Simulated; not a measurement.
# HgAu4SnRb2, PBE: a self-consistent calculation at fixed positions

Program: an electronic-structure code (development build), plane waves with its own PAW datasets. The cell is a known structure type with other elements put in, at an estimated volume. It was generated, and needn't be a real material.

## Input

Lengths are in Å, energies in eV and positions fractional. Keys for the starting density, mixing and convergence are left out.

```yaml
crystal:
  lattice:
    - [-4.037165, 4.037165, 3.38641]
    - [4.037165, -4.037165, 3.38641]
    - [4.037165, 4.037165, -3.38641]
  atoms:
    - { symbol: Hg, position: [0.0, 0.0, 0.0] }
    - { symbol: Au, position: [0.4297, 0.4297, 0.3422] }
    - { symbol: Au, position: [0.5703, 0.9125, 0.0] }
    - { symbol: Au, position: [0.0875, 0.0875, 0.6578] }
    - { symbol: Au, position: [0.9125, 0.5703, 0.0] }
    - { symbol: Sn, position: [0.5, 0.5, 0.0] }
    - { symbol: Rb, position: [0.0, 0.5, 0.5] }
    - { symbol: Rb, position: [0.5, 0.0, 0.5] }
kpoints:
  mp_grid: { grid: [4, 4, 3], shift: [0.5, 0.5, 0.5] }
magnetization:
  spin_polarized: false
scf:
  occupations: { method: gaussian, width: 0.0818 }
  lower_state_search: "off"
hamiltonian:
  pseudopotentials: { kind: paw }
  xc: pbe
basis:
  ecutwfc: 420
```

## Result

- Free energy: -78968.5720 eV per cell, -9871.0715 eV per atom (its zero depends on the PAW datasets)
- Energy extrapolated to zero smearing: -78968.5685 eV per cell
- Valence electrons: 128
- k-points at the start of the run: 16
- Spin: not polarised

Electrons near each atom are the smooth valence density's integral over a sphere (radii in Å: Hg 1.40, Au 1.40, Sn 1.40, Rb 1.40). The spheres may overlap, only waves up to 11 Å⁻¹ are summed, and the values aren't ionic charges.

| Atom | Electrons |
|---|---|
| Hg 1 | 18.76 |
| Au 2 | 17.88 |
| Au 3 | 17.88 |
| Au 4 | 17.87 |
| Au 5 | 17.88 |
| Sn 6 | 12.47 |
| Rb 7 | 7.50 |
| Rb 8 | 7.50 |

Long-wave Fourier components of the smooth valence density, as its integral over the cell times exp(-iG·r), in electrons:

| h k l | d, Å | Re | Im |
|---|---|---|---|
| 0 0 1 | 5.709 | 30.2 | 0.00 |
| 1 -1 0 | 5.709 | 30.1 | 0.00 |
| 0 1 0 | 5.189 | 3.90 | 0.00 |
| 0 1 -1 | 5.189 | 3.91 | 0.00 |
| 1 0 0 | 5.189 | 3.90 | 0.00 |
| 1 0 -1 | 5.189 | 3.91 | 0.00 |
| 1 -1 1 | 4.037 | 4.77 | 0.00 |
| 1 -1 -1 | 4.037 | 4.77 | 0.00 |
| 1 1 -1 | 3.386 | -19.0 | 0.00 |
| 0 1 1 | 3.186 | 5.28 | 36.3 |
| 0 1 -2 | 3.186 | 5.28 | 36.3 |
| 1 0 1 | 3.186 | 5.28 | 36.3 |
| 1 0 -2 | 3.186 | 5.28 | 36.3 |
| 1 -2 0 | 3.186 | 5.28 | 36.3 |

This state isn't known to be the ground state.
